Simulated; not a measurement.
# IrO6Ba2Sr, r2SCAN +U: a self-consistent calculation at fixed positions

Program: an electronic-structure code (development build), plane waves with its own PAW datasets. The cell matches entry 4030607 of the Crystallography Open Database, at 1.031 times its volume per atom.

## Input

Lengths are in Å, energies in eV and positions fractional. Keys for the starting density, mixing and convergence are left out.

```yaml
crystal:
  lattice:
    - [6.085845, 0.0, 0.0]
    - [2.99866, 5.295806, 0.0]
    - [2.99866, 1.748067, 4.998978]
  atoms:
    - { symbol: Ir, position: [0.5, 0.5, 0.5] }
    - { symbol: O, position: [0.7222, 0.7222, 0.2747] }
    - { symbol: O, position: [0.2747, 0.7222, 0.7222] }
    - { symbol: O, position: [0.7222, 0.2747, 0.7222] }
    - { symbol: O, position: [0.2778, 0.2778, 0.7253] }
    - { symbol: O, position: [0.2778, 0.7253, 0.2778] }
    - { symbol: O, position: [0.7253, 0.2778, 0.2778] }
    - { symbol: Ba, position: [0.2505, 0.2505, 0.2505] }
    - { symbol: Ba, position: [0.7495, 0.7495, 0.7495] }
    - { symbol: Sr, position: [0.0, 0.0, 0.0] }
kpoints:
  mp_grid: { grid: [4, 4, 4], shift: [0.5, 0.5, 0.5] }
magnetization:
  spin_polarized: false
scf:
  occupations: { method: gaussian, width: 0.0265 }
  lower_state_search: "off"
hamiltonian:
  pseudopotentials: { kind: paw }
  xc: r2scan
  hubbard:
    projectors: all-electron-ortho-atomic
    sites: [{ species: Ir, l: d, u_eff: 0.6 }]
basis:
  ecutwfc: 500
```

## Result

- Free energy: -30850.3409 eV per cell, -3085.0341 eV per atom (its zero depends on the PAW datasets)
- Energy extrapolated to zero smearing: -30850.3359 eV per cell
- Valence electrons: 83
- k-points at the start of the run: 10
- Spin: not polarised

Electrons near each atom are the smooth valence density's integral over a sphere (radii in Å: Ir 1.40, O 0.95, Ba 1.40, Sr 1.40). The spheres may overlap, only waves up to 11 Å⁻¹ are summed, and the values aren't ionic charges.

| Atom | Electrons |
|---|---|
| Ir 1 | 16.96 |
| O 2 | 5.70 |
| O 3 | 5.70 |
| O 4 | 5.70 |
| O 5 | 5.70 |
| O 6 | 5.70 |
| O 7 | 5.70 |
| Ba 8 | 7.30 |
| Ba 9 | 7.30 |
| Sr 10 | 8.25 |

Eigenvalues of the Hubbard occupation matrices (for one spin):

- Ir 1 5d: 0.50 0.50 0.76 0.76 0.79

Long-wave Fourier components of the smooth valence density, as its integral over the cell times exp(-iG·r), in electrons:

| h k l | d, Å | Re | Im |
|---|---|---|---|
| 0 0 1 | 4.999 | -11.8 | 0.00 |
| 1 0 0 | 4.999 | -11.8 | 0.00 |
| 0 1 0 | 4.999 | -11.8 | 0.00 |
| 1 1 1 | 4.951 | -12.5 | 0.00 |
| 1 0 1 | 4.319 | 19.2 | 0.00 |
| 0 1 1 | 4.319 | 19.2 | 0.00 |
| 1 1 0 | 4.319 | 19.2 | 0.00 |
| 0 1 -1 | 3.065 | 13.5 | 0.00 |
| 1 0 -1 | 3.065 | 13.5 | 0.00 |
| 1 -1 0 | 3.065 | 13.5 | 0.00 |
| 2 1 1 | 3.043 | 13.5 | 0.00 |
| 1 1 2 | 3.043 | 13.5 | 0.00 |
| 1 2 1 | 3.043 | 13.5 | 0.00 |
| 1 -1 -1 | 2.613 | -3.04 | 0.00 |

This state isn't known to be the ground state.
